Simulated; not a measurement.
# Dy4Rh4Si4, PBE: a self-consistent calculation at fixed positions

Program: an electronic-structure code (development build), plane waves with its own PAW datasets. The cell is a known structure type with other elements put in, at an estimated volume. It was generated, and needn't be a real material.

## Input

Lengths are in Å, energies in eV and positions fractional. Keys for the starting density, mixing and convergence are left out.

```yaml
crystal:
  lattice:
    - [6.905513, 0.0, 0.0]
    - [0.0, 4.225005, 0.0]
    - [0.0, 0.0, 7.373633]
  atoms:
    - { symbol: Dy, position: [0.006, 0.25, 0.6978] }
    - { symbol: Dy, position: [0.494, 0.75, 0.1978] }
    - { symbol: Dy, position: [0.506, 0.25, 0.8022] }
    - { symbol: Dy, position: [0.994, 0.75, 0.3022] }
    - { symbol: Rh, position: [0.193, 0.25, 0.086] }
    - { symbol: Rh, position: [0.307, 0.75, 0.586] }
    - { symbol: Rh, position: [0.693, 0.25, 0.414] }
    - { symbol: Rh, position: [0.807, 0.75, 0.914] }
    - { symbol: Si, position: [0.305, 0.25, 0.431] }
    - { symbol: Si, position: [0.195, 0.75, 0.931] }
    - { symbol: Si, position: [0.805, 0.25, 0.069] }
    - { symbol: Si, position: [0.695, 0.75, 0.569] }
kpoints:
  mp_grid: { grid: [3, 4, 3], shift: [0.0, 0.5, 0.0] }
magnetization:
  spin_polarized: false
scf:
  occupations: { method: fermi_dirac }
  lower_state_search: "off"
hamiltonian:
  pseudopotentials: { kind: paw }
  xc: pbe
basis:
  ecutwfc: 420
```

## Result

- Free energy: -70572.8765 eV per cell, -5881.0730 eV per atom (its zero depends on the PAW datasets)
- Energy extrapolated to zero smearing: -70571.3809 eV per cell
- Valence electrons: 164
- k-points at the start of the run: 8
- Spin: not polarised

Electrons near each atom are the smooth valence density's integral over a sphere (radii in Å: Dy 1.40, Rh 1.40, Si 1.40). The spheres may overlap, only waves up to 11 Å⁻¹ are summed, and the values aren't ionic charges.

| Atom | Electrons |
|---|---|
| Dy 1 | 18.01 |
| Dy 2 | 18.01 |
| Dy 3 | 18.01 |
| Dy 4 | 18.01 |
| Rh 5 | 16.45 |
| Rh 6 | 16.45 |
| Rh 7 | 16.45 |
| Rh 8 | 16.45 |
| Si 9 | 3.59 |
| Si 10 | 3.59 |
| Si 11 | 3.59 |
| Si 12 | 3.59 |

Long-wave Fourier components of the smooth valence density, as its integral over the cell times exp(-iG·r), in electrons:

| h k l | d, Å | Re | Im |
|---|---|---|---|
| 1 0 1 | 5.040 | -0.92 | 0.00 |
| 1 0 -1 | 5.040 | -0.92 | 0.00 |
| 0 0 2 | 3.687 | -17.8 | 0.00 |
| 0 1 1 | 3.666 | 26.1 | 0.00 |
| 0 1 -1 | 3.666 | -26.1 | 0.00 |
| 2 0 0 | 3.453 | 14.5 | 0.00 |
| 1 0 2 | 3.252 | -35.3 | 0.00 |
| 1 0 -2 | 3.252 | 35.3 | 0.00 |
| 1 1 1 | 3.238 | -31.5 | 0.00 |
| 1 1 -1 | 3.238 | -31.5 | 0.00 |
| 1 -1 1 | 3.238 | 31.5 | 0.00 |
| 1 -1 -1 | 3.238 | 31.5 | 0.00 |
| 2 0 1 | 3.127 | -9.92 | 0.00 |
| 2 0 -1 | 3.127 | 9.92 | 0.00 |

This state isn't known to be the ground state.
